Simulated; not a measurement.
# KZn4As3, a composed functional: a self-consistent calculation at fixed positions

Program: an electronic-structure code (development build), plane waves with its own PAW datasets. The cell is a known structure type with other elements put in, at an estimated volume, with no exact symmetry. It was generated, and needn't be a real material.

## Input

Lengths are in Å, energies in eV and positions fractional. Keys for the starting density, mixing and convergence are left out.

```yaml
crystal:
  lattice:
    - [3.98612456, 0.02277358, -0.00486535]
    - [0.02277358, 4.01293114, -0.00845937]
    - [-0.01230684, -0.02139884, 10.25652393]
  atoms:
    - { symbol: K, position: [0.994913, 0.060782, 0.508583] }
    - { symbol: Zn, position: [0.949213, 0.545649, 0.135622] }
    - { symbol: Zn, position: [0.524953, 0.985775, 0.150357] }
    - { symbol: Zn, position: [0.001615, 0.526002, 0.839688] }
    - { symbol: Zn, position: [0.562854, 0.029108, 0.847188] }
    - { symbol: As, position: [0.529387, 0.481268, 0.27413] }
    - { symbol: As, position: [0.493678, 0.516515, 0.714874] }
    - { symbol: As, position: [0.976977, 0.951982, 0.003105] }
kpoints:
  mp_grid: { grid: [5, 5, 2], shift: [0.0, 0.5, 0.0] }
magnetization:
  spin_polarized: false
scf:
  occupations: { method: fermi_dirac }
  lower_state_search: "off"
hamiltonian:
  pseudopotentials: { kind: paw }
  xc: { exchange: b88, correlation: lyp }
basis:
  ecutwfc: 420
```

## Result

- Free energy: -29457.4751 eV per cell, -3682.1844 eV per atom (its zero depends on the PAW datasets)
- Energy extrapolated to zero smearing: -29457.4729 eV per cell
- Valence electrons: 102
- k-points at the start of the run: 26
- Spin: not polarised

Electrons near each atom are the smooth valence density's integral over a sphere (radii in Å: K 1.40, Zn 1.40, As 1.40). The spheres may overlap, only waves up to 11 Å⁻¹ are summed, and the values aren't ionic charges.

| Atom | Electrons |
|---|---|
| K 1 | 7.83 |
| Zn 2 | 11.85 |
| Zn 3 | 11.66 |
| Zn 4 | 11.59 |
| Zn 5 | 11.56 |
| As 6 | 14.36 |
| As 7 | 14.33 |
| As 8 | 14.67 |

Long-wave Fourier components of the smooth valence density, as its integral over the cell times exp(-iG·r), in electrons:

| h k l | d, Å | Re | Im |
|---|---|---|---|
| 0 0 1 | 10.256 | 27.8 | 1.13 |
| 0 0 2 | 5.128 | -16.9 | -3.93 |
| 0 1 0 | 4.013 | -6.32 | 4.43 |
| 1 0 0 | 3.986 | -5.34 | 11.7 |
| 0 1 -1 | 3.742 | 9.18 | 8.53 |
| 0 1 1 | 3.732 | 10.1 | 6.84 |
| 1 0 -1 | 3.718 | 7.08 | 4.35 |
| 1 0 1 | 3.712 | 13.2 | 7.75 |
| 0 0 3 | 3.419 | -16.7 | -2.81 |
| 0 1 -2 | 3.167 | 29.3 | -0.02 |
| 0 1 2 | 3.154 | 37.4 | 1.47 |
| 1 0 -2 | 3.151 | 35.2 | -2.40 |
| 1 0 2 | 3.143 | 35.6 | -0.93 |
| 1 1 0 | 2.844 | 1.56 | 7.52 |

This state isn't known to be the ground state.
